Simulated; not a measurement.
# Tb4Pt4Ga4, PBE: a self-consistent calculation at fixed positions

Program: an electronic-structure code (development build), plane waves with its own PAW datasets. The cell is a slab in vacuum. It was generated, and needn't be a real material.

## Input

Lengths are in Å, energies in eV and positions fractional. Keys for the starting density, mixing and convergence are left out.

```yaml
crystal:
  lattice:
    - [4.369713, 0.0, 0.0]
    - [0.021166, 7.996022, 0.0]
    - [0.0, 0.0, 18.296589]
  atoms:
    - { symbol: Tb, position: [0.220904, 0.698091, 0.334225] }
    - { symbol: Tb, position: [0.735385, 0.191276, 0.16455] }
    - { symbol: Tb, position: [0.220796, 0.803488, 0.139278] }
    - { symbol: Tb, position: [0.705652, 0.307639, 0.350718] }
    - { symbol: Pt, position: [0.24255, 0.109035, 0.046079] }
    - { symbol: Pt, position: [0.737232, 0.605122, 0.066204] }
    - { symbol: Pt, position: [0.2084, 0.405388, 0.23439] }
    - { symbol: Pt, position: [0.697151, 0.904474, 0.260898] }
    - { symbol: Ga, position: [0.236963, 0.421906, 0.080442] }
    - { symbol: Ga, position: [0.726612, 0.93533, 0.0299] }
    - { symbol: Ga, position: [0.208208, 0.087962, 0.276609] }
    - { symbol: Ga, position: [0.699927, 0.580987, 0.216811] }
kpoints:
  mp_grid: { grid: [4, 3, 1], shift: [0.0, 0.5, 0.0] }
magnetization:
  spin_polarized: false
scf:
  occupations: { method: fermi_dirac }
  lower_state_search: "off"
hamiltonian:
  pseudopotentials: { kind: paw }
  xc: pbe
basis:
  ecutwfc: 420
```

## Result

- Free energy: -104986.2215 eV per cell, -8748.8518 eV per atom (its zero depends on the PAW datasets)
- Energy extrapolated to zero smearing: -104984.4833 eV per cell
- Valence electrons: 200
- k-points at the start of the run: 7
- Spin: not polarised

Electrons near each atom are the smooth valence density's integral over a sphere (radii in Å: Tb 1.40, Pt 1.40, Ga 1.40). The spheres may overlap, only waves up to 11 Å⁻¹ are summed, and the values aren't ionic charges.

| Atom | Electrons |
|---|---|
| Tb 1 | 16.86 |
| Tb 2 | 16.91 |
| Tb 3 | 16.88 |
| Tb 4 | 16.84 |
| Pt 5 | 16.95 |
| Pt 6 | 16.90 |
| Pt 7 | 17.05 |
| Pt 8 | 16.99 |
| Ga 9 | 11.97 |
| Ga 10 | 11.91 |
| Ga 11 | 12.10 |
| Ga 12 | 12.11 |

Long-wave Fourier components of the smooth valence density, as the integral over the cell of the density times exp(-iG·r), in electrons:

| h k l | d, Å | Re | Im |
|---|---|---|---|
| 0 0 1 | 18.297 | 59.3 | -143 |
| 0 0 2 | 9.148 | -38.7 | -39.5 |
| 0 1 0 | 7.996 | 0.16 | -1.20 |
| 0 1 1 | 7.327 | 7.45 | 7.95 |
| 0 1 -1 | 7.327 | 10.2 | -1.68 |
| 0 0 3 | 6.099 | 24.6 | -8.54 |
| 0 1 2 | 6.021 | 9.69 | -0.04 |
| 0 1 -2 | 6.021 | 3.68 | 3.06 |
| 0 1 3 | 4.849 | 9.39 | 7.22 |
| 0 1 -3 | 4.849 | 6.80 | -5.33 |
| 0 0 4 | 4.574 | 8.69 | -45.6 |
| 1 0 0 | 4.370 | -2.67 | -0.77 |
| 1 0 1 | 4.250 | -1.23 | 0.85 |
| 1 0 -1 | 4.250 | 1.99 | -2.42 |

This state isn't known to be the ground state. Spin polarisation was switched off, and a magnetic state may lie much lower.
